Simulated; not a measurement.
# Hf2Bi2O6, a composed functional: a self-consistent calculation at fixed positions

Program: an electronic-structure code (development build), plane waves with its own PAW datasets. The cell is a known structure type with other elements put in, then strained and with its atoms displaced. It was generated, and needn't be a real material.

## Input

Lengths are in Å, energies in eV and positions fractional. Keys for the starting density, mixing and convergence are left out.

```yaml
crystal:
  lattice:
    - [2.882379, 2.738519, 4.062877]
    - [3.089637, -2.800141, 3.959295]
    - [2.742569, 2.591097, -3.836137]
  atoms:
    - { symbol: Hf, position: [0.260921, 0.483392, 0.243932] }
    - { symbol: Hf, position: [0.741537, 0.49664, 0.779297] }
    - { symbol: Bi, position: [0.991723, 0.014221, 0.018333] }
    - { symbol: Bi, position: [0.546899, 0.966091, 0.465367] }
    - { symbol: O, position: [0.25782, 0.052301, 0.798152] }
    - { symbol: O, position: [0.732343, 0.945482, 0.187261] }
    - { symbol: O, position: [0.235519, 0.995423, 0.298988] }
    - { symbol: O, position: [0.311312, 0.436692, 0.678374] }
    - { symbol: O, position: [0.789486, 0.995811, 0.698643] }
    - { symbol: O, position: [0.74599, 0.533904, 0.299277] }
kpoints:
  mp_grid: { grid: [4, 4, 4], shift: [0.5, 0.5, 0.5] }
magnetization:
  spin_polarized: false
scf:
  occupations: { method: fermi_dirac }
  lower_state_search: "off"
hamiltonian:
  pseudopotentials: { kind: paw }
  xc: { exchange: r2scan, correlation: pbe }
basis:
  ecutwfc: 500
```

## Result

- Free energy: -59677.2750 eV per cell, -5967.7275 eV per atom (its zero depends on the PAW datasets)
- Energy extrapolated to zero smearing: -59677.1672 eV per cell
- Valence electrons: 118
- k-points at the start of the run: 32
- Spin: not polarised

Electrons near each atom are the smooth valence density's integral over a sphere (radii in Å: Hf 1.40, Bi 1.40, O 0.95). The spheres may overlap, only waves up to 11 Å⁻¹ are summed, and the values aren't ionic charges.

| Atom | Electrons |
|---|---|
| Hf 1 | 23.65 |
| Hf 2 | 23.66 |
| Bi 3 | 13.37 |
| Bi 4 | 14.73 |
| O 5 | 5.76 |
| O 6 | 6.04 |
| O 7 | 5.89 |
| O 8 | 5.77 |
| O 9 | 5.93 |
| O 10 | 5.92 |

Long-wave Fourier components of the smooth valence density, as its integral over the cell times exp(-iG·r), in electrons:

| h k l | d, Å | Re | Im |
|---|---|---|---|
| 1 1 0 | 4.776 | -2.58 | 0.37 |
| 1 0 0 | 4.612 | -3.32 | 3.96 |
| 0 0 1 | 4.593 | 1.39 | -4.07 |
| 0 1 -1 | 4.444 | -5.25 | -0.13 |
| 0 1 0 | 4.163 | -10.4 | -1.95 |
| 1 1 -1 | 3.945 | -11.3 | -9.20 |
| 1 0 1 | 3.865 | -10.9 | 2.17 |
| 1 1 1 | 2.909 | 38.8 | 0.32 |
| 1 0 -1 | 2.864 | 39.1 | 1.03 |
| 1 2 -1 | 2.863 | 38.7 | 6.05 |
| 2 1 0 | 2.840 | 39.8 | -2.72 |
| 1 -1 1 | 2.762 | 38.3 | -3.46 |
| 0 1 -2 | 2.688 | 37.3 | 6.21 |
| 1 2 0 | 2.531 | -0.25 | -1.94 |

This state isn't known to be the ground state.
